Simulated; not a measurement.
# VN2Cl2, r2SCAN0: a self-consistent calculation at fixed positions

Program: an electronic-structure code (development build), plane waves with its own PAW datasets. The cell is a known structure type with other elements put in, at an estimated volume. It was generated, and needn't be a real material.

## Input

Lengths are in Å, energies in eV and positions fractional. Keys for the starting density, mixing and convergence are left out.

```yaml
crystal:
  lattice:
    - [-3.82448179, 0.0, 0.0]
    - [0.0, -4.00327261, 3.94978042]
    - [0.0, 4.00327261, 3.94978042]
  atoms:
    - { symbol: V, position: [0.0, 0.0, 0.0], spin: 2.0 }
    - { symbol: "N", position: [0.0, 0.75, 0.25], spin: 0.0 }
    - { symbol: "N", position: [0.0, 0.25, 0.75], spin: 0.0 }
    - { symbol: Cl, position: [0.5, 0.226, 0.226], spin: 0.0 }
    - { symbol: Cl, position: [0.5, 0.774, 0.774], spin: 0.0 }
kpoints:
  mp_grid: { grid: [5, 3, 3], shift: [0, 0, 0] }
magnetization:
  spin_polarized: true
scf:
  occupations: { method: fermi_dirac }
hamiltonian:
  pseudopotentials: { kind: paw }
  xc: r2scan0
basis:
  ecutwfc: 500
```

## Result

- Free energy: -5848.0776 eV per cell, -1169.6155 eV per atom (its zero depends on the PAW datasets)
- Energy extrapolated to zero smearing: -5848.0776 eV per cell
- Valence electrons: 37
- k-points at the start of the run: 12
- Spin: collinear
- Total spin moment of the cell: about -3.0 μB

Electrons near each atom are the smooth valence density's integral over a sphere (radii in Å: V 1.40, N 1.02, Cl 1.28). The spheres may overlap, only waves up to 11 Å⁻¹ are summed, and the values aren't ionic charges. The spin moments are the program's own, from other spheres that don't overlap.

| Atom | Electrons | Spin moment, μB |
|---|---|---|
| V 1 | 11.95 | 1.72 |
| N 2 | 4.23 | -1.90 |
| N 3 | 4.23 | -1.90 |
| Cl 4 | 6.18 | -0.11 |
| Cl 5 | 6.18 | -0.11 |

Long-wave Fourier components of the smooth valence density, as its integral over the cell times exp(-iG·r), in electrons:

| h k l | d, Å | Re | Im |
|---|---|---|---|
| 0 0 1 | 5.623 | 12.7 | 0.00 |
| 0 1 0 | 5.623 | 12.6 | 0.00 |
| 0 1 -1 | 4.003 | 11.4 | 0.00 |
| 0 1 1 | 3.950 | 8.25 | 0.00 |
| 1 0 0 | 3.825 | 7.70 | 0.00 |
| 1 0 1 | 3.162 | 7.34 | 0.00 |
| 1 0 -1 | 3.162 | 7.35 | 0.00 |
| 1 1 0 | 3.162 | 7.34 | 0.00 |
| 1 -1 0 | 3.162 | 7.28 | 0.00 |
| 0 0 2 | 2.812 | -4.11 | 0.00 |
| 0 2 0 | 2.812 | -4.18 | 0.00 |
| 1 1 -1 | 2.765 | -4.31 | 0.00 |
| 1 -1 1 | 2.765 | -4.37 | 0.00 |
| 1 1 1 | 2.748 | 19.6 | 0.00 |

This state isn't known to be the ground state. A hybrid can settle in a wrong state on a partly filled d or f shell, so these values are doubtful.
